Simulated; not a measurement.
# Ge2Cl6Rb2, revPBE: a self-consistent calculation at fixed positions

Program: an electronic-structure code (development build), plane waves with its own PAW datasets. The cell is disordered. It was generated, and needn't be a real material.

## Input

Lengths are in Å, energies in eV and positions fractional. Keys for the starting density, mixing and convergence are left out.

```yaml
crystal:
  lattice:
    - [7.381388, -0.90289, -0.628843]
    - [-0.408943, 6.130522, 4.40406]
    - [0.916435, -1.343362, 6.070546]
  atoms:
    - { symbol: Ge, position: [0.939089, 0.624682, 0.560287] }
    - { symbol: Ge, position: [0.618154, 0.485526, 0.142723] }
    - { symbol: Cl, position: [0.840556, 0.225251, 0.546472] }
    - { symbol: Cl, position: [0.807077, 0.264413, 0.954829] }
    - { symbol: Cl, position: [0.087633, 0.039484, 0.363504] }
    - { symbol: Cl, position: [0.845358, 0.848387, 0.803743] }
    - { symbol: Cl, position: [0.201582, 0.249459, 0.612833] }
    - { symbol: Cl, position: [0.487816, 0.338792, 0.818376] }
    - { symbol: Rb, position: [0.164429, 0.580502, 0.057902] }
    - { symbol: Rb, position: [0.546367, 0.826609, 0.406279] }
kpoints:
  mp_grid: { grid: [3, 3, 3], shift: [0.5, 0.0, 0.0] }
magnetization:
  spin_polarized: false
scf:
  occupations: { method: fermi_dirac }
  lower_state_search: "off"
hamiltonian:
  pseudopotentials: { kind: paw }
  xc: revpbe
basis:
  ecutwfc: 420
```

## Result

- Free energy: -21638.8190 eV per cell, -2163.8819 eV per atom (its zero depends on the PAW datasets)
- Energy extrapolated to zero smearing: -21638.7254 eV per cell
- Valence electrons: 88
- k-points at the start of the run: 14
- Spin: not polarised

Electrons near each atom are the smooth valence density's integral over a sphere (radii in Å: Ge 1.40, Cl 1.28, Rb 1.40). The spheres may overlap, only waves up to 11 Å⁻¹ are summed, and the values aren't ionic charges.

| Atom | Electrons |
|---|---|
| Ge 1 | 12.29 |
| Ge 2 | 12.25 |
| Cl 3 | 6.15 |
| Cl 4 | 6.13 |
| Cl 5 | 6.13 |
| Cl 6 | 6.12 |
| Cl 7 | 6.09 |
| Cl 8 | 6.10 |
| Rb 9 | 7.45 |
| Rb 10 | 7.44 |

Long-wave Fourier components of the smooth valence density, as its integral over the cell times exp(-iG·r), in electrons:

| h k l | d, Å | Re | Im |
|---|---|---|---|
| 1 0 0 | 7.188 | 9.35 | 15.7 |
| 0 1 0 | 6.757 | -17.8 | -2.62 |
| 0 0 1 | 5.712 | -7.00 | 2.22 |
| 1 -1 0 | 5.701 | 6.84 | -9.33 |
| 0 1 1 | 5.648 | -6.47 | -3.06 |
| 1 0 1 | 4.932 | -15.6 | 11.6 |
| 1 -1 -1 | 4.513 | -1.83 | -0.93 |
| 1 1 0 | 4.396 | 2.78 | -0.93 |
| 1 1 1 | 4.373 | 3.62 | -3.75 |
| 1 0 -1 | 4.121 | -11.8 | -7.41 |
| 1 -1 1 | 3.683 | 2.09 | -1.93 |
| 0 1 -1 | 3.682 | -14.2 | -8.02 |
| 0 2 1 | 3.631 | 7.95 | -9.01 |
| 2 0 0 | 3.594 | 6.12 | -5.39 |

This state isn't known to be the ground state.
